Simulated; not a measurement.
# Lu2Cl4Cu2, PBE: a self-consistent calculation at fixed positions

Program: an electronic-structure code (development build), plane waves with its own PAW datasets. The cell is a known structure type with other elements put in, at an estimated volume. It was generated, and needn't be a real material.

## Input

Lengths are in Å, energies in eV and positions fractional. Keys for the starting density, mixing and convergence are left out.

```yaml
crystal:
  lattice:
    - [0.0, 3.985522, 0.0]
    - [3.985522, 0.0, 0.0]
    - [1.992761, 1.992761, -10.086309]
  atoms:
    - { symbol: Lu, position: [0.117, 0.117, 0.766] }
    - { symbol: Lu, position: [0.883, 0.883, 0.234] }
    - { symbol: Cl, position: [0.342, 0.342, 0.316] }
    - { symbol: Cl, position: [0.658, 0.658, 0.684] }
    - { symbol: Cu, position: [0.75, 0.25, 0.5] }
    - { symbol: Cu, position: [0.25, 0.75, 0.5] }
    - { symbol: Cl, position: [0.5, 0.0, 0.0] }
    - { symbol: Cl, position: [0.0, 0.5, 0.0] }
kpoints:
  mp_grid: { grid: [5, 5, 2], shift: [0.0, 0.0, 0.0] }
magnetization:
  spin_polarized: false
scf:
  occupations: { method: fermi_dirac, width: 0.0922 }
  lower_state_search: "off"
hamiltonian:
  pseudopotentials: { kind: paw }
  xc: pbe
basis:
  ecutwfc: 420
```

## Result

- Free energy: -47037.1181 eV per cell, -5879.6398 eV per atom (its zero depends on the PAW datasets)
- Energy extrapolated to zero smearing: -47037.0884 eV per cell
- Valence electrons: 116
- k-points at the start of the run: 18
- Spin: not polarised

Electrons near each atom are the smooth valence density's integral over a sphere (radii in Å: Lu 1.40, Cl 1.28, Cu 1.40). The spheres may overlap, only waves up to 11 Å⁻¹ are summed, and the values aren't ionic charges.

| Atom | Electrons |
|---|---|
| Lu 1 | 22.59 |
| Lu 2 | 22.59 |
| Cl 3 | 6.23 |
| Cl 4 | 6.23 |
| Cu 5 | 18.23 |
| Cu 6 | 18.23 |
| Cl 7 | 6.26 |
| Cl 8 | 6.26 |

Long-wave Fourier components of the smooth valence density, as its integral over the cell times exp(-iG·r), in electrons:

| h k l | d, Å | Re | Im |
|---|---|---|---|
| 0 0 1 | 10.086 | -24.2 | 0.00 |
| 0 0 2 | 5.043 | -3.26 | 0.00 |
| 0 1 0 | 3.910 | 23.7 | 0.00 |
| 0 1 1 | 3.910 | 23.7 | 0.00 |
| 1 0 0 | 3.910 | 23.7 | 0.00 |
| 1 0 1 | 3.910 | 23.7 | 0.00 |
| 0 1 2 | 3.429 | -13.8 | 0.00 |
| 0 1 -1 | 3.429 | -13.8 | 0.00 |
| 1 0 2 | 3.429 | -13.8 | 0.00 |
| 1 0 -1 | 3.429 | -13.8 | 0.00 |
| 0 0 3 | 3.362 | -25.5 | 0.00 |
| 0 1 3 | 2.835 | -29.9 | 0.00 |
| 0 1 -2 | 2.835 | -29.9 | 0.00 |
| 1 0 3 | 2.835 | -29.9 | 0.00 |

This state isn't known to be the ground state.
